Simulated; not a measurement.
# Mg2Sb2Ba, PBE: a self-consistent calculation at fixed positions

Program: an electronic-structure code (development build), plane waves with its own PAW datasets. The cell matches entry 7221202 of the Crystallography Open Database, at 1.024 times its volume per atom.

## Input

Lengths are in Å, energies in eV and positions fractional. Keys for the starting density, mixing and convergence are left out.

```yaml
crystal:
  lattice:
    - [2.403688, 4.163309, 0.0]
    - [-2.403688, 4.163309, 0.0]
    - [0.0, 0.0, 8.163469]
  atoms:
    - { symbol: Mg, position: [0.3333, 0.3334, 0.6247] }
    - { symbol: Mg, position: [0.6667, 0.6666, 0.3753] }
    - { symbol: Sb, position: [0.3333, 0.3334, 0.268] }
    - { symbol: Sb, position: [0.6667, 0.6666, 0.732] }
    - { symbol: Ba, position: [0.0, 0.0, 0.0] }
kpoints:
  mp_grid: { grid: [4, 4, 3], shift: [0.0, 0.0, 0.5] }
magnetization:
  spin_polarized: false
scf:
  occupations: { method: fermi_dirac, width: 0.0257 }
  lower_state_search: "off"
hamiltonian:
  pseudopotentials: { kind: paw }
  xc: pbe
basis:
  ecutwfc: 420
```

## Result

- Free energy: -22770.0245 eV per cell, -4554.0049 eV per atom (its zero depends on the PAW datasets)
- Energy extrapolated to zero smearing: -22770.0245 eV per cell
- Valence electrons: 60
- k-points at the start of the run: 17
- Spin: not polarised

Electrons near each atom are the smooth valence density's integral over a sphere (radii in Å: Mg 1.40, Sb 1.40, Ba 1.40). The spheres may overlap, only waves up to 11 Å⁻¹ are summed, and the values aren't ionic charges.

| Atom | Electrons |
|---|---|
| Mg 1 | 8.86 |
| Mg 2 | 8.86 |
| Sb 3 | 13.25 |
| Sb 4 | 13.25 |
| Ba 5 | 7.35 |

Long-wave Fourier components of the smooth valence density, as its integral over the cell times exp(-iG·r), in electrons:

| h k l | d, Å | Re | Im |
|---|---|---|---|
| 0 0 1 | 8.164 | -8.00 | 0.00 |
| 0 1 0 | 4.163 | -13.9 | 0.00 |
| 1 0 0 | 4.163 | -13.8 | 0.00 |
| 1 1 0 | 4.163 | -13.8 | 0.00 |
| 0 0 2 | 4.082 | -16.3 | 0.00 |
| 0 1 1 | 3.709 | 2.71 | 0.00 |
| 0 1 -1 | 3.709 | 20.0 | 0.00 |
| 1 0 1 | 3.709 | 2.70 | 0.00 |
| 1 0 -1 | 3.709 | 20.0 | 0.00 |
| 1 1 1 | 3.709 | 20.0 | 0.00 |
| 1 1 -1 | 3.709 | 2.70 | 0.00 |
| 0 1 2 | 2.915 | 2.96 | 0.00 |
| 0 1 -2 | 2.915 | 20.4 | 0.00 |
| 1 0 2 | 2.915 | 2.94 | 0.00 |

This state isn't known to be the ground state.
